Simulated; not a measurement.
# TmF3Rb, PBE +U with spin-orbit coupling: a self-consistent calculation at fixed positions

Program: an electronic-structure code (development build), plane waves with its own PAW datasets. The cell is a known structure type with other elements put in, at an estimated volume. It was generated, and needn't be a real material.

## Input

Lengths are in Å, energies in eV and positions fractional. Keys for the starting density, mixing and convergence are left out.

```yaml
crystal:
  lattice:
    - [4.75803937, 0.0, 0.0]
    - [0.0, 4.75803937, 0.0]
    - [0.0, 0.0, 4.75803937]
  atoms:
    - { symbol: Tm, position: [0.0, 0.0, 0.0] }
    - { symbol: F, position: [0.5, 0.0, 0.0] }
    - { symbol: F, position: [0.0, 0.5, 0.0] }
    - { symbol: F, position: [0.0, 0.0, 0.5] }
    - { symbol: Rb, position: [0.5, 0.5, 0.5] }
kpoints:
  mp_grid: { grid: [4, 4, 4], shift: [0.5, 0.5, 0.5] }
magnetization:
  noncollinear: true
  spin_orbit: true
scf:
  occupations: { method: fermi_dirac }
hamiltonian:
  pseudopotentials: { kind: paw_fr }
  xc: pbe
  hubbard:
    projectors: all-electron-ortho-atomic
    sites: [{ species: Tm, l: f, u_eff: 7.01 }]
basis:
  ecutwfc: 420
```

## Result

- Free energy: -18625.7793 eV per cell, -3725.1559 eV per atom (its zero depends on the PAW datasets)
- Energy extrapolated to zero smearing: -18625.7126 eV per cell
- Valence electrons: 53
- k-points at the start of the run: 32 (the crystal's symmetry wasn't imposed)
- Spin: spinor wavefunctions, with every site's spin moment under 0.01 μB

Electrons near each atom are the smooth valence density's integral over a sphere (radii in Å: Tm 1.40, F 0.96, Rb 1.40). The spheres may overlap, only waves up to 11 Å⁻¹ are summed, and the values aren't ionic charges.

| Atom | Electrons |
|---|---|
| Tm 1 | 20.84 |
| F 2 | 6.68 |
| F 3 | 6.68 |
| F 4 | 6.68 |
| Rb 5 | 7.39 |

Eigenvalues of the Hubbard occupation matrices (spin and orbital together):

- Tm 1 4f: 0.38 0.38 1.00 1.00 1.00 1.00 1.00 1.00 1.00 1.00 1.00 1.00 1.00 1.00

Long-wave Fourier components of the smooth valence density, as its integral over the cell times exp(-iG·r), in electrons:

| h k l | d, Å | Re | Im |
|---|---|---|---|
| 0 0 1 | 4.758 | 19.4 | 0.00 |
| 0 1 0 | 4.758 | 19.4 | 0.00 |
| 1 0 0 | 4.758 | 19.4 | 0.00 |
| 0 1 1 | 3.364 | 15.7 | 0.00 |
| 0 1 -1 | 3.364 | 15.7 | 0.00 |
| 1 0 1 | 3.364 | 15.7 | 0.00 |
| 1 0 -1 | 3.364 | 15.7 | 0.00 |
| 1 1 0 | 3.364 | 15.7 | 0.00 |
| 1 -1 0 | 3.364 | 15.7 | 0.00 |
| 1 1 1 | 2.747 | -4.37 | 0.00 |
| 1 1 -1 | 2.747 | -4.37 | 0.00 |
| 1 -1 1 | 2.747 | -4.37 | 0.00 |
| 1 -1 -1 | 2.747 | -4.37 | 0.00 |
| 0 0 2 | 2.379 | 30.7 | 0.00 |

A later search on this cell and these settings reached a state 330 meV per atom lower, so the state above isn't the ground state. An open f shell has many self-consistent states, and a run often ends in a higher one.
